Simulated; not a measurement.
# Cu3SbSe4, PBE: a self-consistent calculation at fixed positions

Program: an electronic-structure code (development build), plane waves with its own PAW datasets. The cell is a known structure type with other elements put in, then strained and with its atoms displaced. It was generated, and needn't be a real material.

## Input

Lengths are in Å, energies in eV and positions fractional. Keys for the starting density, mixing and convergence are left out.

```yaml
crystal:
  lattice:
    - [5.871947, 0.047344, 0.046347]
    - [0.047344, 5.695403, -0.053509]
    - [0.046347, -0.053509, 5.781197]
  atoms:
    - { symbol: Cu, position: [0.967351, 0.495745, 0.493208] }
    - { symbol: Cu, position: [0.490834, 0.012732, 0.524935] }
    - { symbol: Cu, position: [0.481387, 0.509005, 0.013705] }
    - { symbol: Sb, position: [0.520009, 0.519266, 0.460458] }
    - { symbol: Se, position: [0.254991, 0.247233, 0.264665] }
    - { symbol: Se, position: [0.281745, 0.710529, 0.73021] }
    - { symbol: Se, position: [0.776443, 0.742445, 0.23481] }
    - { symbol: Se, position: [0.721713, 0.263666, 0.720319] }
kpoints:
  mp_grid: { grid: [3, 3, 3], shift: [0.0, 0.0, 0.0] }
magnetization:
  spin_polarized: false
scf:
  occupations: { method: fermi_dirac }
  lower_state_search: "off"
hamiltonian:
  pseudopotentials: { kind: paw }
  xc: pbe
basis:
  ecutwfc: 420
```

## Result

- Free energy: -48234.8235 eV per cell, -6029.3529 eV per atom (its zero depends on the PAW datasets)
- Energy extrapolated to zero smearing: -48234.8165 eV per cell
- Valence electrons: 136
- k-points at the start of the run: 14
- Spin: not polarised

Electrons near each atom are the smooth valence density's integral over a sphere (radii in Å: Cu 1.40, Sb 1.40, Se 1.40). The spheres may overlap, only waves up to 11 Å⁻¹ are summed, and the values aren't ionic charges.

| Atom | Electrons |
|---|---|
| Cu 1 | 18.68 |
| Cu 2 | 18.66 |
| Cu 3 | 18.65 |
| Sb 4 | 13.58 |
| Se 5 | 15.13 |
| Se 6 | 15.28 |
| Se 7 | 15.14 |
| Se 8 | 15.27 |

Long-wave Fourier components of the smooth valence density, as its integral over the cell times exp(-iG·r), in electrons:

| h k l | d, Å | Re | Im |
|---|---|---|---|
| 1 0 0 | 5.871 | -33.7 | 1.97 |
| 0 0 1 | 5.780 | -33.9 | -2.81 |
| 0 1 0 | 5.694 | -35.0 | 0.17 |
| 1 0 1 | 4.152 | -4.29 | -9.68 |
| 1 1 0 | 4.122 | -5.51 | -1.59 |
| 0 1 -1 | 4.095 | -5.92 | 1.10 |
| 1 0 -1 | 4.086 | -5.06 | 1.61 |
| 1 -1 0 | 4.054 | -3.96 | -3.48 |
| 0 1 1 | 4.019 | -4.33 | 8.01 |
| 1 1 -1 | 3.360 | 33.2 | -34.6 |
| 1 -1 1 | 3.358 | 34.4 | -42.4 |
| 1 1 1 | 3.352 | 31.7 | 46.8 |
| 1 -1 -1 | 3.281 | 43.3 | 56.1 |
| 2 0 0 | 2.935 | 9.21 | 13.3 |

This state isn't known to be the ground state.
